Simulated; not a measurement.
# Bi2Hg3Cl7S2, revPBE: a self-consistent calculation at fixed positions

Program: an electronic-structure code (development build), plane waves with its own PAW datasets. The cell is a crystal's, with a point defect. It was generated, and needn't be a real material.

## Input

Lengths are in Å, energies in eV and positions fractional. Keys for the starting density, mixing and convergence are left out.

```yaml
crystal:
  lattice:
    - [-1.0e-06, 7.267631, -6.7e-05]
    - [6.367525, -3.633816, -5.6e-05]
    - [4.087362, 7.5e-05, -8.148107]
  atoms:
    - { symbol: Bi, position: [0.159163, 0.277545, 0.586007] }
    - { symbol: Bi, position: [0.883145, 0.779648, 0.405181] }
    - { symbol: Hg, position: [0.496857, 0.483014, 0.014948] }
    - { symbol: Hg, position: [0.00289, 0.527205, 0.987751] }
    - { symbol: Hg, position: [0.494522, 0.035714, 0.005792] }
    - { symbol: Cl, position: [0.771362, 0.998611, 0.518954] }
    - { symbol: Cl, position: [0.219766, 0.015558, 0.511844] }
    - { symbol: Cl, position: [0.450216, 0.388676, 0.710222] }
    - { symbol: Cl, position: [0.058021, 0.575703, 0.301282] }
    - { symbol: Cl, position: [0.497407, 0.591199, 0.307887] }
    - { symbol: Cl, position: [0.974602, 0.460556, 0.698252] }
    - { symbol: Cl, position: [0.933506, 0.91467, 0.823843] }
    - { symbol: S, position: [0.644275, 0.275236, 0.12005] }
    - { symbol: S, position: [0.393103, 0.753256, 0.855479] }
kpoints:
  mp_grid: { grid: [3, 3, 3], shift: [0.0, 0.0, 0.5] }
magnetization:
  spin_polarized: false
scf:
  occupations: { method: fermi_dirac }
  lower_state_search: "off"
hamiltonian:
  pseudopotentials: { kind: paw }
  xc: revpbe
basis:
  ecutwfc: 420
```

## Result

- Free energy: -75676.1565 eV per cell, -5405.4398 eV per atom (its zero depends on the PAW datasets)
- Energy extrapolated to zero smearing: -75676.0863 eV per cell
- Valence electrons: 151
- k-points at the start of the run: 14
- Spin: not polarised

Electrons near each atom are the smooth valence density's integral over a sphere (radii in Å: Bi 1.40, Hg 1.40, Cl 1.28, S 1.32). The spheres may overlap, only waves up to 11 Å⁻¹ are summed, and the values aren't ionic charges.

| Atom | Electrons |
|---|---|
| Bi 1 | 12.90 |
| Bi 2 | 12.60 |
| Hg 3 | 18.72 |
| Hg 4 | 18.65 |
| Hg 5 | 18.59 |
| Cl 6 | 6.25 |
| Cl 7 | 6.31 |
| Cl 8 | 6.34 |
| Cl 9 | 6.21 |
| Cl 10 | 6.24 |
| Cl 11 | 6.23 |
| Cl 12 | 6.34 |
| S 13 | 5.77 |
| S 14 | 5.22 |

Long-wave Fourier components of the smooth valence density, as its integral over the cell times exp(-iG·r), in electrons:

| h k l | d, Å | Re | Im |
|---|---|---|---|
| 0 0 1 | 8.148 | 22.0 | 6.12 |
| 0 1 1 | 6.132 | -7.79 | 1.90 |
| 1 -1 0 | 6.126 | 2.61 | -7.13 |
| 1 0 0 | 6.126 | -1.23 | -3.14 |
| 0 1 0 | 5.691 | -21.3 | 0.47 |
| 1 0 1 | 5.586 | -23.0 | 9.70 |
| 1 -1 -1 | 5.586 | -26.0 | -13.4 |
| 1 -1 1 | 4.412 | -39.7 | -7.43 |
| 1 0 -1 | 4.412 | -40.1 | -2.75 |
| 0 1 2 | 4.367 | -29.2 | -2.42 |
| 0 0 2 | 4.074 | 43.7 | 1.76 |
| 0 1 -1 | 3.914 | -28.7 | -4.04 |
| 1 0 2 | 3.847 | -18.4 | 8.73 |
| 1 -1 -2 | 3.847 | -12.2 | -8.06 |

This state isn't known to be the ground state.
